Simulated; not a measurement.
# Nb2P2S2, r2SCAN +U: a self-consistent calculation at fixed positions

Program: an electronic-structure code (development build), plane waves with its own PAW datasets. The cell is a known structure type with other elements put in, at an estimated volume. It was generated, and needn't be a real material.

## Input

Lengths are in Å, energies in eV and positions fractional. Keys for the starting density, mixing and convergence are left out.

```yaml
crystal:
  lattice:
    - [0.0, 0.0, 4.675889]
    - [3.357794, 0.0, 0.0]
    - [1.678897, 5.979435, -2.337944]
  atoms:
    - { symbol: Nb, position: [0.6188, 0.8812, 0.2376] }
    - { symbol: Nb, position: [0.3812, 0.1188, 0.7624] }
    - { symbol: P, position: [0.221, 0.5, 0.0] }
    - { symbol: P, position: [0.779, 0.5, 0.0] }
    - { symbol: S, position: [0.211, 0.789, 0.422] }
    - { symbol: S, position: [0.789, 0.211, 0.578] }
kpoints:
  mp_grid: { grid: [4, 6, 3], shift: [0.0, 0.5, 0.5] }
magnetization:
  spin_polarized: true
  magnetic_field: 217.69
scf:
  occupations: { method: fermi_dirac }
hamiltonian:
  pseudopotentials: { kind: paw }
  xc: r2scan
  hubbard:
    projectors: all-electron-ortho-atomic
    sites: [{ species: Nb, l: d, u: 3.48, j: 0.88 }]
basis:
  ecutwfc: 500
```

## Result

- Free energy: -12456.5095 eV per cell, -2076.0849 eV per atom (its zero depends on the PAW datasets)
- Energy extrapolated to zero smearing: -12456.4801 eV per cell
- Valence electrons: 48
- k-points at the start of the run: 36
- Spin: collinear
- Total spin moment of the cell: about 0.0 μB

Electrons near each atom are the smooth valence density's integral over a sphere (radii in Å: Nb 1.40, P 1.39, S 1.32). The spheres may overlap, only waves up to 11 Å⁻¹ are summed, and the values aren't ionic charges. The spin moments are the program's own, from other spheres that don't overlap.

| Atom | Electrons | Spin moment, μB |
|---|---|---|
| Nb 1 | 11.45 | 0.01 |
| Nb 2 | 11.45 | 0.01 |
| P 3 | 5.15 | 0.00 |
| P 4 | 5.15 | 0.00 |
| S 5 | 5.49 | 0.00 |
| S 6 | 5.49 | 0.00 |

Long-wave Fourier components of the smooth valence density, as its integral over the cell times exp(-iG·r), in electrons:

| h k l | d, Å | Re | Im |
|---|---|---|---|
| 0 0 1 | 5.979 | 0.80 | 0.00 |
| 1 0 0 | 4.355 | -10.6 | 0.00 |
| 1 0 -1 | 4.355 | -10.6 | 0.00 |
| 0 1 0 | 3.233 | 8.02 | 0.00 |
| 0 1 1 | 3.233 | 8.02 | 0.00 |
| 1 0 1 | 3.034 | 5.28 | 0.00 |
| 1 0 -2 | 3.034 | 5.28 | 0.00 |
| 0 0 2 | 2.990 | -6.67 | 0.00 |
| 1 1 0 | 2.727 | -8.17 | 0.00 |
| 1 -1 -1 | 2.727 | -8.17 | 0.00 |
| 0 1 2 | 2.568 | -11.6 | 0.00 |
| 0 1 -1 | 2.568 | -11.6 | 0.00 |
| 1 -1 -2 | 2.482 | -4.34 | 0.00 |
| 1 1 1 | 2.482 | -4.34 | 0.00 |

This state isn't known to be the ground state.
